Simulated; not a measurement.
# PdOs, r2SCAN with spin-orbit coupling: a self-consistent calculation at fixed positions

Program: an electronic-structure code (development build), plane waves with its own PAW datasets. The cell is a known structure type with other elements put in, at an estimated volume. It was generated, and needn't be a real material.

## Input

Lengths are in Å, energies in eV and positions fractional. Keys for the starting density, mixing and convergence are left out.

```yaml
crystal:
  lattice:
    - [3.161217, 0.0, 0.0]
    - [0.0, 3.161217, 0.0]
    - [0.0, 0.0, 3.161217]
  atoms:
    - { symbol: Pd, position: [0.5, 0.5, 0.5] }
    - { symbol: Os, position: [0.0, 0.0, 0.0] }
kpoints:
  mp_grid: { grid: [6, 6, 6], shift: [0.5, 0.5, 0.5] }
magnetization:
  noncollinear: true
  spin_orbit: true
scf:
  occupations: { method: gaussian, width: 0.0103 }
hamiltonian:
  pseudopotentials: { kind: paw_fr }
  xc: r2scan
basis:
  ecutwfc: 500
```

## Result

- Free energy: -18349.7506 eV per cell, -9174.8753 eV per atom (its zero depends on the PAW datasets)
- Energy extrapolated to zero smearing: -18349.7503 eV per cell
- Valence electrons: 34
- k-points at the start of the run: 10
- Spin: spinor wavefunctions, with every site's spin moment under 0.01 μB

Electrons near each atom are the smooth valence density's integral over a sphere (radii in Å: Pd 1.40, Os 1.40). The spheres may overlap, only waves up to 11 Å⁻¹ are summed, and the values aren't ionic charges.

| Atom | Electrons |
|---|---|
| Pd 1 | 17.46 |
| Os 2 | 14.57 |

Long-wave Fourier components of the smooth valence density, as its integral over the cell times exp(-iG·r), in electrons:

| h k l | d, Å | Re | Im |
|---|---|---|---|
| 0 0 1 | 3.161 | -2.60 | 0.00 |
| 0 1 0 | 3.161 | -2.60 | 0.00 |
| 1 0 0 | 3.161 | -2.60 | 0.00 |
| 0 1 1 | 2.235 | 14.7 | 0.00 |
| 0 1 -1 | 2.235 | 14.7 | 0.00 |
| 1 0 1 | 2.235 | 14.7 | 0.00 |
| 1 0 -1 | 2.235 | 14.7 | 0.00 |
| 1 1 0 | 2.235 | 14.7 | 0.00 |
| 1 -1 0 | 2.235 | 14.7 | 0.00 |
| 1 1 1 | 1.825 | -2.10 | 0.00 |
| 1 1 -1 | 1.825 | -2.10 | 0.00 |
| 1 -1 1 | 1.825 | -2.10 | 0.00 |
| 1 -1 -1 | 1.825 | -2.10 | 0.00 |
| 0 0 2 | 1.581 | 7.84 | 0.00 |

This state isn't known to be the ground state.
